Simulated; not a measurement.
# Y2Pd4Si4, a composed functional: a self-consistent calculation at fixed positions

Program: an electronic-structure code (development build), plane waves with its own PAW datasets. The cell is a crystal's, with a point defect. It was generated, and needn't be a real material.

## Input

Lengths are in Å, energies in eV and positions fractional. Keys for the starting density, mixing and convergence are left out.

```yaml
crystal:
  lattice:
    - [-2.057914, 6.169151, 4.967002]
    - [4.116986, 0.008433, -0.010118]
    - [2.074779, 2.080355, -4.990075]
  atoms:
    - { symbol: "Y", position: [0.996932, 0.982943, 0.008898] }
    - { symbol: "Y", position: [0.500814, 0.005841, 0.489391] }
    - { symbol: Pd, position: [0.382761, 0.272868, 0.889571] }
    - { symbol: Si, position: [0.871594, 0.255648, 0.379169] }
    - { symbol: Pd, position: [0.123888, 0.73851, 0.628599] }
    - { symbol: Pd, position: [0.624878, 0.725234, 0.13015] }
    - { symbol: Si, position: [0.181185, 0.394795, 0.436487] }
    - { symbol: Si, position: [0.680712, 0.369245, 0.94601] }
    - { symbol: Pd, position: [0.310631, 0.628854, 0.058721] }
    - { symbol: Si, position: [0.81711, 0.632589, 0.548704] }
kpoints:
  mp_grid: { grid: [3, 5, 4], shift: [0.5, 0.0, 0.5] }
magnetization:
  spin_polarized: false
scf:
  occupations: { method: fermi_dirac }
  lower_state_search: "off"
hamiltonian:
  pseudopotentials: { kind: paw }
  xc: { exchange: { slater: 0.29, rpbe: 0.71 }, correlation: lyp }
basis:
  ecutwfc: 420
```

## Result

- Free energy: -37822.7111 eV per cell, -3782.2711 eV per atom (its zero depends on the PAW datasets)
- Energy extrapolated to zero smearing: -37822.6366 eV per cell
- Valence electrons: 110
- k-points at the start of the run: 30
- Spin: not polarised

Electrons near each atom are the smooth valence density's integral over a sphere (radii in Å: Y 1.40, Pd 1.40, Si 1.40). The spheres may overlap, only waves up to 11 Å⁻¹ are summed, and the values aren't ionic charges.

| Atom | Electrons |
|---|---|
| Y 1 | 8.83 |
| Y 2 | 8.82 |
| Pd 3 | 17.78 |
| Si 4 | 3.70 |
| Pd 5 | 17.75 |
| Pd 6 | 17.79 |
| Si 7 | 3.72 |
| Si 8 | 3.84 |
| Pd 9 | 17.89 |
| Si 10 | 3.83 |

Long-wave Fourier components of the smooth valence density, as its integral over the cell times exp(-iG·r), in electrons:

| h k l | d, Å | Re | Im |
|---|---|---|---|
| 1 0 0 | 7.607 | -14.9 | -21.1 |
| 0 0 1 | 5.186 | 21.8 | 2.00 |
| 1 0 -1 | 4.979 | -32.9 | -14.4 |
| 1 0 1 | 3.818 | -1.26 | 3.32 |
| 1 -1 -1 | 3.811 | 4.87 | 19.5 |
| 2 0 0 | 3.803 | 1.22 | -3.74 |
| 0 1 0 | 3.798 | -5.32 | 20.9 |
| 0 1 1 | 3.632 | 0.88 | 1.36 |
| 1 -1 0 | 3.615 | 4.58 | 1.55 |
| 2 0 -1 | 3.579 | -2.47 | 13.1 |
| 2 -1 -1 | 3.220 | 0.45 | 12.1 |
| 1 1 0 | 3.216 | 4.97 | 14.0 |
| 1 1 1 | 2.920 | -10.2 | 1.75 |
| 2 -1 0 | 2.908 | -10.6 | 2.42 |

This state isn't known to be the ground state.
